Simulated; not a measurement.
# Sc2H4, r2SCAN: a self-consistent calculation at fixed positions

Program: an electronic-structure code (development build), plane waves with its own PAW datasets. The cell is a known structure type with other elements put in, at an estimated volume. It was generated, and needn't be a real material.

## Input

Lengths are in Å, energies in eV and positions fractional. Keys for the starting density, mixing and convergence are left out.

```yaml
crystal:
  lattice:
    - [0.0, 3.286549, 3.286549]
    - [3.286549, 0.0, 3.286549]
    - [3.286549, 3.286549, 0.0]
  atoms:
    - { symbol: Sc, position: [0.0, 0.0, 0.0] }
    - { symbol: Sc, position: [0.25, 0.25, 0.25] }
    - { symbol: H, position: [0.625, 0.625, 0.625] }
    - { symbol: H, position: [0.125, 0.625, 0.625] }
    - { symbol: H, position: [0.625, 0.625, 0.125] }
    - { symbol: H, position: [0.625, 0.125, 0.625] }
kpoints:
  mp_grid: { grid: [5, 5, 5], shift: [0.0, 0.0, 0.0] }
magnetization:
  spin_polarized: false
scf:
  occupations: { method: fermi_dirac, width: 0.0225 }
  lower_state_search: "off"
hamiltonian:
  pseudopotentials: { kind: paw }
  xc: r2scan
basis:
  ecutwfc: 500
```

## Result

- Free energy: -4340.6830 eV per cell, -723.4472 eV per atom (its zero depends on the PAW datasets)
- Energy extrapolated to zero smearing: -4340.6768 eV per cell
- Valence electrons: 26
- k-points at the start of the run: 10
- Spin: not polarised

Electrons near each atom are the smooth valence density's integral over a sphere (radii in Å: Sc 1.40, H 0.66). The spheres may overlap, only waves up to 11 Å⁻¹ are summed, and the values aren't ionic charges.

| Atom | Electrons |
|---|---|
| Sc 1 | 9.43 |
| Sc 2 | 9.43 |
| H 3 | 0.53 |
| H 4 | 0.53 |
| H 5 | 0.53 |
| H 6 | 0.53 |

Long-wave Fourier components of the smooth valence density, as its integral over the cell times exp(-iG·r), in electrons:

| h k l | d, Å | Re | Im |
|---|---|---|---|
| 0 0 1 | 3.795 | 6.25 | -6.25 |
| 0 1 0 | 3.795 | 6.25 | -6.25 |
| 1 0 0 | 3.795 | 6.25 | -6.25 |
| 1 1 1 | 3.795 | 6.25 | 6.25 |
| 1 2 1 | 2.324 | 9.84 | 0.00 |
| 2 1 1 | 2.324 | 9.84 | 0.00 |
| 0 1 -1 | 2.324 | 9.84 | 0.00 |
| 1 0 -1 | 2.324 | 9.84 | 0.00 |
| 1 1 2 | 2.324 | 9.84 | 0.00 |
| 1 -1 0 | 2.324 | 9.84 | 0.00 |
| 0 1 2 | 1.982 | 4.61 | 4.61 |
| 0 2 1 | 1.982 | 4.61 | 4.61 |
| 1 0 2 | 1.982 | 4.61 | 4.61 |
| 1 1 -1 | 1.982 | 4.61 | -4.61 |

This state isn't known to be the ground state.
